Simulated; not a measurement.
# FeSc, r2SCAN: a self-consistent calculation at fixed positions

Program: an electronic-structure code (development build), plane waves with its own PAW datasets. The cell is a known structure type with other elements put in, then strained and with its atoms displaced. It was generated, and needn't be a real material.

## Input

Lengths are in Å, energies in eV and positions fractional. Keys for the starting density, mixing and convergence are left out.

```yaml
crystal:
  lattice:
    - [3.189799, -0.065432, 0.085244]
    - [-0.065432, 3.321012, 0.057463]
    - [0.085244, 0.057463, 3.384593]
  atoms:
    - { symbol: Fe, position: [0.430701, 0.486232, 0.438103] }
    - { symbol: Sc, position: [0.004749, 0.991075, 0.063007] }
kpoints:
  mp_grid: { grid: [6, 5, 5], shift: [0.0, 0.5, 0.5] }
magnetization:
  spin_polarized: false
scf:
  occupations: { method: fermi_dirac, width: 0.1455 }
  lower_state_search: "off"
hamiltonian:
  pseudopotentials: { kind: paw }
  xc: r2scan
basis:
  ecutwfc: 500
```

## Result

- Free energy: -6625.3284 eV per cell, -3312.6642 eV per atom (its zero depends on the PAW datasets)
- Energy extrapolated to zero smearing: -6625.2276 eV per cell
- Valence electrons: 27
- k-points at the start of the run: 76
- Spin: not polarised

Electrons near each atom are the smooth valence density's integral over a sphere (radii in Å: Fe 1.40, Sc 1.40). The spheres may overlap, only waves up to 11 Å⁻¹ are summed, and the values aren't ionic charges.

| Atom | Electrons |
|---|---|
| Fe 1 | 15.55 |
| Sc 2 | 9.66 |

Long-wave Fourier components of the smooth valence density, as its integral over the cell times exp(-iG·r), in electrons:

| h k l | d, Å | Re | Im |
|---|---|---|---|
| 0 0 1 | 3.380 | -4.91 | -7.40 |
| 0 1 0 | 3.317 | -5.26 | -0.67 |
| 1 0 0 | 3.185 | -4.12 | -5.23 |
| 0 1 1 | 2.411 | 13.6 | 2.84 |
| 1 0 1 | 2.381 | 11.2 | 5.11 |
| 1 -1 0 | 2.347 | 14.0 | 2.88 |
| 0 1 -1 | 2.326 | 13.5 | -0.73 |
| 1 0 -1 | 2.259 | 13.8 | 2.12 |
| 1 1 0 | 2.251 | 12.8 | 4.77 |
| 1 -1 1 | 1.940 | -2.51 | -7.27 |
| 1 1 1 | 1.929 | -1.30 | -7.76 |
| 1 -1 -1 | 1.915 | -4.35 | 1.49 |
| 1 1 -1 | 1.822 | -4.29 | 0.44 |
| 0 0 2 | 1.690 | 7.17 | 2.70 |

This state isn't known to be the ground state.
